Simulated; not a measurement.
# Ag2Te4Ni4, PBE: a self-consistent calculation at fixed positions

Program: an electronic-structure code (development build), plane waves with its own PAW datasets. The cell is a known structure type with other elements put in, at an estimated volume. It was generated, and needn't be a real material.

## Input

Lengths are in Å, energies in eV and positions fractional. Keys for the starting density, mixing and convergence are left out.

```yaml
crystal:
  lattice:
    - [7.576166, 0.0, 0.0]
    - [0.0, 7.576166, 0.0]
    - [0.0, 0.0, 3.817242]
  atoms:
    - { symbol: Ag, position: [0.0, 0.0, 0.0] }
    - { symbol: Ag, position: [0.5, 0.5, 0.0] }
    - { symbol: Te, position: [0.17621, 0.67621, 0.5] }
    - { symbol: Te, position: [0.32379, 0.17621, 0.5] }
    - { symbol: Te, position: [0.82379, 0.32379, 0.5] }
    - { symbol: Te, position: [0.67621, 0.82379, 0.5] }
    - { symbol: Ni, position: [0.3815, 0.8815, 0.0] }
    - { symbol: Ni, position: [0.1185, 0.3815, 0.0] }
    - { symbol: Ni, position: [0.6185, 0.1185, 0.0] }
    - { symbol: Ni, position: [0.8815, 0.6185, 0.0] }
kpoints:
  mp_grid: { grid: [3, 3, 5], shift: [0.0, 0.0, 0.5] }
magnetization:
  spin_polarized: false
scf:
  occupations: { method: fermi_dirac }
  lower_state_search: "off"
hamiltonian:
  pseudopotentials: { kind: paw }
  xc: pbe
basis:
  ecutwfc: 420
```

## Result

- Free energy: -66457.3926 eV per cell, -6645.7393 eV per atom (its zero depends on the PAW datasets)
- Energy extrapolated to zero smearing: -66457.2371 eV per cell
- Valence electrons: 174
- k-points at the start of the run: 9
- Spin: not polarised

Electrons near each atom are the smooth valence density's integral over a sphere (radii in Å: Ag 1.40, Te 1.40, Ni 1.38). The spheres may overlap, only waves up to 11 Å⁻¹ are summed, and the values aren't ionic charges.

| Atom | Electrons |
|---|---|
| Ag 1 | 17.90 |
| Ag 2 | 17.90 |
| Te 3 | 13.89 |
| Te 4 | 13.89 |
| Te 5 | 13.89 |
| Te 6 | 13.89 |
| Ni 7 | 17.26 |
| Ni 8 | 17.26 |
| Ni 9 | 17.26 |
| Ni 10 | 17.26 |

Long-wave Fourier components of the smooth valence density, as its integral over the cell times exp(-iG·r), in electrons:

| h k l | d, Å | Re | Im |
|---|---|---|---|
| 1 1 0 | 5.357 | -12.8 | 0.00 |
| 1 -1 0 | 5.357 | -12.8 | 0.00 |
| 0 0 1 | 3.817 | 44.4 | 0.00 |
| 0 2 0 | 3.788 | 7.28 | 0.00 |
| 2 0 0 | 3.788 | 7.28 | 0.00 |
| 1 2 0 | 3.388 | 9.27 | 0.00 |
| 1 -2 0 | 3.388 | -9.27 | 0.00 |
| 2 1 0 | 3.388 | -9.27 | 0.00 |
| 2 -1 0 | 3.388 | 9.27 | 0.00 |
| 1 1 1 | 3.109 | 3.68 | 0.00 |
| 1 1 -1 | 3.109 | 3.68 | 0.00 |
| 1 -1 1 | 3.109 | 3.68 | 0.00 |
| 1 -1 -1 | 3.109 | 3.68 | 0.00 |
| 0 2 1 | 2.689 | 47.6 | 0.00 |

This state isn't known to be the ground state.
